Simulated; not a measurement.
# Se4MnInCd, r2SCANh: a self-consistent calculation at fixed positions

Program: an electronic-structure code (development build), plane waves with its own PAW datasets. The cell is a known structure type with other elements put in, then strained and with its atoms displaced. It was generated, and needn't be a real material.

## Input

Lengths are in Å, energies in eV and positions fractional. Keys for the starting density, mixing and convergence are left out.

```yaml
crystal:
  lattice:
    - [4.214213, -0.131555, -0.113541]
    - [-2.221036, 3.675508, 0.111285]
    - [-0.369044, 0.204601, 12.71117]
  atoms:
    - { symbol: Se, position: [0.059479, 0.008183, 0.340711] }
    - { symbol: Se, position: [0.318315, 0.620193, 0.099984] }
    - { symbol: Mn, position: [0.337338, 0.672206, 0.310059] }
    - { symbol: In, position: [0.357966, 0.619249, 0.812259] }
    - { symbol: Cd, position: [0.980849, 0.919196, 0.543232] }
    - { symbol: Se, position: [0.653356, 0.342084, 0.921425] }
    - { symbol: Se, position: [0.310601, 0.664636, 0.63024] }
kpoints:
  mp_grid: { grid: [3, 3, 1], shift: [0, 0, 0] }
magnetization:
  spin_polarized: false
scf:
  occupations: { method: methfessel_paxton, width: 0.139 }
hamiltonian:
  pseudopotentials: { kind: paw }
  xc: r2scanh
basis:
  ecutwfc: 500
```

## Result

The hybrid ran on the mesh above. Its free energy and density were then corrected to a 5×5×2 mesh, by adding the change that an r2SCAN run showed between the two meshes.

- Free energy: -39692.4597 eV per cell, -5670.3514 eV per atom (its zero depends on the PAW datasets)
- Valence electrons: 112
- k-points at the start of the run: 5
- Spin: not polarised

Electrons near each atom are the smooth valence density's integral over a sphere (radii in Å: Se 1.40, Mn 1.40, In 1.40, Cd 1.40). The spheres may overlap, only waves up to 11 Å⁻¹ are summed, and the values aren't ionic charges.

| Atom | Electrons |
|---|---|
| Se 1 | 15.17 |
| Se 2 | 14.67 |
| Mn 3 | 14.23 |
| In 4 | 11.52 |
| Cd 5 | 18.79 |
| Se 6 | 14.89 |
| Se 7 | 15.34 |

Long-wave Fourier components of the smooth valence density, as its integral over the cell times exp(-iG·r), in electrons:

| h k l | d, Å | Re | Im |
|---|---|---|---|
| 0 0 1 | 12.693 | -12.0 | -0.44 |
| 0 0 2 | 6.346 | 3.04 | 4.78 |
| 0 0 3 | 4.231 | 11.2 | 20.1 |
| 1 -1 0 | 3.732 | 3.19 | 19.0 |
| 1 -1 -1 | 3.643 | -24.2 | 6.40 |
| 0 1 0 | 3.603 | -8.11 | 31.2 |
| 1 0 0 | 3.537 | -1.68 | -31.1 |
| 1 -1 1 | 3.521 | -14.9 | -6.52 |
| 0 1 1 | 3.493 | -24.2 | -27.0 |
| 0 1 -1 | 3.441 | -31.1 | -7.30 |
| 1 0 -1 | 3.436 | -16.8 | 17.4 |
| 1 0 1 | 3.380 | -36.0 | 0.72 |
| 1 -1 -2 | 3.310 | -8.68 | -24.7 |
| 0 0 4 | 3.173 | -25.2 | -34.1 |

This state isn't known to be the ground state.
